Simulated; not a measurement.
# Hg6S4P4, a composed functional: a self-consistent calculation at fixed positions

Program: an electronic-structure code (development build), plane waves with its own PAW datasets. The cell is a known structure type with other elements put in, at an estimated volume. It was generated, and needn't be a real material.

## Input

Lengths are in Å, energies in eV and positions fractional. Keys for the starting density, mixing and convergence are left out.

```yaml
crystal:
  lattice:
    - [-4.329082, 4.329082, 4.329082]
    - [4.329082, -4.329082, 4.329082]
    - [4.329082, 4.329082, -4.329082]
  atoms:
    - { symbol: Hg, position: [0.25, 0.5529, 0.3029] }
    - { symbol: Hg, position: [0.75, 0.9471, 0.1971] }
    - { symbol: Hg, position: [0.3029, 0.25, 0.5529] }
    - { symbol: Hg, position: [0.1971, 0.75, 0.9471] }
    - { symbol: Hg, position: [0.5529, 0.3029, 0.25] }
    - { symbol: Hg, position: [0.9471, 0.1971, 0.75] }
    - { symbol: S, position: [0.5418, 0.5418, 0.5418] }
    - { symbol: S, position: [0.5, 0.0, 0.9582] }
    - { symbol: S, position: [0.9582, 0.5, 0.0] }
    - { symbol: S, position: [0.0, 0.9582, 0.5] }
    - { symbol: P, position: [0.0214, 0.0214, 0.0214] }
    - { symbol: P, position: [0.5, 0.0, 0.4786] }
    - { symbol: P, position: [0.4786, 0.5, 0.0] }
    - { symbol: P, position: [0.0, 0.4786, 0.5] }
kpoints:
  mp_grid: { grid: [3, 3, 3], shift: [0.0, 0.0, 0.0] }
magnetization:
  spin_polarized: false
scf:
  occupations: { method: fermi_dirac }
  lower_state_search: "off"
hamiltonian:
  pseudopotentials: { kind: paw }
  xc: { exchange: { pbe: 0.86, b88: 0.14 }, correlation: pbe }
basis:
  ecutwfc: 420
```

## Result

- Free energy: -89541.0952 eV per cell, -6395.7925 eV per atom (its zero depends on the PAW datasets)
- Energy extrapolated to zero smearing: -89540.9158 eV per cell
- Valence electrons: 164
- k-points at the start of the run: 4
- Spin: not polarised

Electrons near each atom are the smooth valence density's integral over a sphere (radii in Å: Hg 1.40, S 1.32, P 1.39). The spheres may overlap, only waves up to 11 Å⁻¹ are summed, and the values aren't ionic charges.

| Atom | Electrons |
|---|---|
| Hg 1 | 18.71 |
| Hg 2 | 18.71 |
| Hg 3 | 18.71 |
| Hg 4 | 18.71 |
| Hg 5 | 18.71 |
| Hg 6 | 18.71 |
| S 7 | 5.42 |
| S 8 | 5.42 |
| S 9 | 5.42 |
| S 10 | 5.42 |
| P 11 | 4.06 |
| P 12 | 4.06 |
| P 13 | 4.06 |
| P 14 | 4.06 |

Long-wave Fourier components of the smooth valence density, as its integral over the cell times exp(-iG·r), in electrons:

| h k l | d, Å | Re | Im |
|---|---|---|---|
| 0 0 1 | 6.122 | 0.00 | -20.2 |
| 0 1 0 | 6.122 | 0.00 | -20.2 |
| 0 1 -1 | 6.122 | 0.00 | 20.2 |
| 1 0 0 | 6.122 | 0.00 | -20.2 |
| 1 0 -1 | 6.122 | 0.00 | -20.2 |
| 1 -1 0 | 6.122 | 0.00 | 20.2 |
| 1 1 -1 | 4.329 | -28.0 | 0.00 |
| 1 -1 1 | 4.329 | -28.0 | 0.00 |
| 1 -1 -1 | 4.329 | -28.0 | 0.00 |
| 0 1 1 | 3.535 | 16.7 | 33.4 |
| 0 1 -2 | 3.535 | 16.7 | 33.4 |
| 0 2 -1 | 3.535 | -16.7 | 33.4 |
| 1 0 1 | 3.535 | 16.7 | 33.4 |
| 1 0 -2 | 3.535 | -16.7 | -33.4 |

This state isn't known to be the ground state.
